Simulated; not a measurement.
# C2O6Cu4, r2SCAN: a self-consistent calculation at fixed positions

Program: an electronic-structure code (development build), plane waves with its own PAW datasets. The cell is a known structure type with other elements put in, at an estimated volume. It was generated, and needn't be a real material.

## Input

Lengths are in Å, energies in eV and positions fractional. Keys for the starting density, mixing and convergence are left out.

```yaml
crystal:
  lattice:
    - [2.2574749, 3.91005943, 0.0]
    - [-2.2574749, 3.91005943, 0.0]
    - [0.0, 0.0, 5.19227308]
  atoms:
    - { symbol: C, position: [0.0, 0.0, 0.25] }
    - { symbol: C, position: [0.0, 0.0, 0.75] }
    - { symbol: O, position: [0.2911, 0.7089, 0.25] }
    - { symbol: O, position: [0.2911, 0.0, 0.75] }
    - { symbol: O, position: [0.0, 0.2911, 0.25] }
    - { symbol: O, position: [0.7089, 0.2911, 0.75] }
    - { symbol: O, position: [0.7089, 0.0, 0.25] }
    - { symbol: O, position: [0.0, 0.7089, 0.75] }
    - { symbol: Cu, position: [0.3333, 0.3334, 0.0] }
    - { symbol: Cu, position: [0.6666, 0.6667, 0.5] }
    - { symbol: Cu, position: [0.6667, 0.6666, 0.0] }
    - { symbol: Cu, position: [0.3334, 0.3333, 0.5] }
kpoints:
  mp_grid: { grid: [5, 5, 4], shift: [0.0, 0.0, 0.0] }
magnetization:
  spin_polarized: false
scf:
  occupations: { method: methfessel_paxton, width: 0.0348 }
  lower_state_search: "off"
hamiltonian:
  pseudopotentials: { kind: paw }
  xc: r2scan
basis:
  ecutwfc: 500
```

## Result

- Free energy: -30429.7615 eV per cell, -2535.8135 eV per atom (its zero depends on the PAW datasets)
- Energy extrapolated to zero smearing: -30429.7615 eV per cell
- Valence electrons: 120
- k-points at the start of the run: 33
- Spin: not polarised

Electrons near each atom are the smooth valence density's integral over a sphere (radii in Å: C 1.06, O 0.95, Cu 1.40). The spheres may overlap, only waves up to 11 Å⁻¹ are summed, and the values aren't ionic charges.

| Atom | Electrons |
|---|---|
| C 1 | 5.75 |
| C 2 | 5.75 |
| O 3 | 6.07 |
| O 4 | 6.07 |
| O 5 | 6.07 |
| O 6 | 6.07 |
| O 7 | 6.07 |
| O 8 | 6.07 |
| Cu 9 | 19.17 |
| Cu 10 | 19.17 |
| Cu 11 | 19.17 |
| Cu 12 | 19.17 |

Long-wave Fourier components of the smooth valence density, as its integral over the cell times exp(-iG·r), in electrons:

| h k l | d, Å | Re | Im |
|---|---|---|---|
| 1 0 0 | 3.910 | -22.1 | 0.00 |
| 0 1 0 | 3.910 | -22.1 | 0.00 |
| 1 1 0 | 3.910 | -22.1 | 0.00 |
| 0 0 2 | 2.596 | 27.3 | 0.00 |
| 1 -1 0 | 2.257 | 43.4 | 0.00 |
| 2 1 0 | 2.257 | 43.4 | 0.00 |
| 1 2 0 | 2.257 | 43.4 | 0.00 |
| 0 1 2 | 2.163 | -30.3 | 0.00 |
| 0 1 -2 | 2.163 | -30.3 | 0.00 |
| 1 0 2 | 2.163 | -30.3 | 0.00 |
| 1 0 -2 | 2.163 | -30.3 | 0.00 |
| 1 1 2 | 2.163 | -30.3 | 0.00 |
| 1 1 -2 | 2.163 | -30.3 | 0.00 |
| 1 -1 1 | 2.070 | 15.5 | 0.00 |

This state isn't known to be the ground state.
